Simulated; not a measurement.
# Er4Ir4, r2SCAN: a self-consistent calculation at fixed positions

Program: an electronic-structure code (development build), plane waves with its own PAW datasets. The cell is a known structure type with other elements put in, at an estimated volume. It was generated, and needn't be a real material.

## Input

Lengths are in Å, energies in eV and positions fractional. Keys for the starting density, mixing and convergence are left out.

```yaml
crystal:
  lattice:
    - [7.277277, 0.0, 0.0]
    - [0.0, 4.289325, 0.0]
    - [0.0, 0.0, 5.632342]
  atoms:
    - { symbol: Er, position: [0.181, 0.25, 0.128] }
    - { symbol: Er, position: [0.319, 0.75, 0.628] }
    - { symbol: Er, position: [0.681, 0.25, 0.372] }
    - { symbol: Er, position: [0.819, 0.75, 0.872] }
    - { symbol: Ir, position: [0.037, 0.25, 0.615] }
    - { symbol: Ir, position: [0.463, 0.75, 0.115] }
    - { symbol: Ir, position: [0.537, 0.25, 0.885] }
    - { symbol: Ir, position: [0.963, 0.75, 0.385] }
kpoints:
  mp_grid: { grid: [3, 4, 3], shift: [0.0, 0.0, 0.0] }
magnetization:
  spin_polarized: false
scf:
  occupations: { method: gaussian, width: 0.0808 }
  lower_state_search: standard
hamiltonian:
  pseudopotentials: { kind: paw }
  xc: r2scan
basis:
  ecutwfc: 500
```

## Result

- Free energy: -96185.4171 eV per cell, -12023.1771 eV per atom (its zero depends on the PAW datasets)
- Energy extrapolated to zero smearing: -96185.2778 eV per cell
- Valence electrons: 156
- k-points at the start of the run: 12
- Spin: not polarised

Electrons near each atom are the smooth valence density's integral over a sphere (radii in Å: Er 1.40, Ir 1.40). The spheres may overlap, only waves up to 11 Å⁻¹ are summed, and the values aren't ionic charges.

| Atom | Electrons |
|---|---|
| Er 1 | 20.02 |
| Er 2 | 20.02 |
| Er 3 | 20.02 |
| Er 4 | 20.02 |
| Ir 5 | 16.11 |
| Ir 6 | 16.11 |
| Ir 7 | 16.11 |
| Ir 8 | 16.11 |

Long-wave Fourier components of the smooth valence density, as the integral over the cell of the density times exp(-iG·r), in electrons:

| h k l | d, Å | Re | Im |
|---|---|---|---|
| 1 0 1 | 4.454 | -18.1 | 0.00 |
| 1 0 -1 | 4.454 | -18.1 | 0.00 |
| 0 1 1 | 3.412 | -15.3 | 0.00 |
| 0 1 -1 | 3.412 | 15.3 | 0.00 |
| 1 1 1 | 3.090 | -30.1 | 0.00 |
| 1 1 -1 | 3.090 | -30.1 | 0.00 |
| 1 -1 1 | 3.090 | 30.1 | 0.00 |
| 1 -1 -1 | 3.090 | 30.1 | 0.00 |
| 2 0 1 | 3.056 | -20.2 | 0.00 |
| 2 0 -1 | 3.056 | 20.2 | 0.00 |
| 0 0 2 | 2.816 | 2.43 | 0.00 |
| 2 1 0 | 2.775 | -58.5 | 0.00 |
| 2 -1 0 | 2.775 | 58.5 | 0.00 |
| 1 0 2 | 2.626 | -55.9 | 0.00 |

This state isn't known to be the ground state. Spin polarisation was switched off, and a magnetic state may lie much lower.
